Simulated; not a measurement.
# NiN, PBE +U: a self-consistent calculation at fixed positions

Program: an electronic-structure code (development build), plane waves with its own PAW datasets. The cell is a known structure type with other elements put in, at an estimated volume. It was generated, and needn't be a real material.

## Input

Lengths are in Å, energies in eV and positions fractional. Keys for the starting density, mixing and convergence are left out.

```yaml
crystal:
  lattice:
    - [0.0, 2.20224031, 2.20224031]
    - [2.20224031, 0.0, 2.20224031]
    - [2.20224031, 2.20224031, 0.0]
  atoms:
    - { symbol: Ni, position: [0.0, 0.0, 0.0], spin: 2.0 }
    - { symbol: "N", position: [0.25, 0.25, 0.25] }
kpoints:
  mp_grid: { grid: [7, 7, 7], shift: [0.0, 0.0, 0.0] }
magnetization:
  spin_polarized: true
scf:
  occupations: { method: gaussian, width: 0.0312 }
hamiltonian:
  pseudopotentials: { kind: paw }
  xc: pbe
  hubbard:
    sites: [{ species: Ni, l: d, u_eff: 6.91 }]
    projectors: all-electron-ortho-atomic
basis:
  ecutwfc: 420
```

## Result

- Free energy: -6219.1491 eV per cell, -3109.5746 eV per atom (its zero depends on the PAW datasets)
- Energy extrapolated to zero smearing: -6219.1489 eV per cell
- Valence electrons: 23
- k-points at the start of the run: 172 (the crystal's symmetry wasn't imposed)
- Spin: collinear
- Total spin moment of the cell: about 1.7 μB

Electrons near each atom are the smooth valence density's integral over a sphere (radii in Å: Ni 1.38, N 1.02). The spheres may overlap, only waves up to 11 Å⁻¹ are summed, and the values aren't ionic charges. The spin moments are the program's own, from other spheres that don't overlap.

| Atom | Electrons | Spin moment, μB |
|---|---|---|
| Ni 1 | 18.40 | 1.49 |
| N 2 | 4.90 | 0.04 |

Eigenvalues of the Hubbard occupation matrices (spin up; spin down):

- Ni 1 3d: 0.96 0.97 0.97 0.99 0.99; 0.23 0.23 0.90 0.98 0.99

Long-wave Fourier components of the smooth valence density, as its integral over the cell times exp(-iG·r), in electrons:

| h k l | d, Å | Re | Im |
|---|---|---|---|
| 0 1 0 | 2.543 | 12.3 | -2.90 |
| 1 0 0 | 2.543 | 12.3 | -2.90 |
| 1 1 1 | 2.543 | 12.3 | 2.90 |
| 0 0 1 | 2.543 | 12.3 | -2.97 |
| 0 1 1 | 2.202 | 8.85 | -0.03 |
| 1 0 1 | 2.202 | 8.85 | -0.03 |
| 1 1 0 | 2.202 | 8.85 | 0.03 |
| 1 1 2 | 1.557 | 9.28 | 0.01 |
| 1 -1 0 | 1.557 | 9.32 | 0.00 |
| 0 1 -1 | 1.557 | 9.28 | -0.01 |
| 1 0 -1 | 1.557 | 9.28 | -0.01 |
| 1 2 1 | 1.557 | 9.32 | 0.00 |
| 2 1 1 | 1.557 | 9.32 | 0.00 |
| 0 1 2 | 1.328 | 6.59 | 0.70 |

This state isn't known to be the ground state.
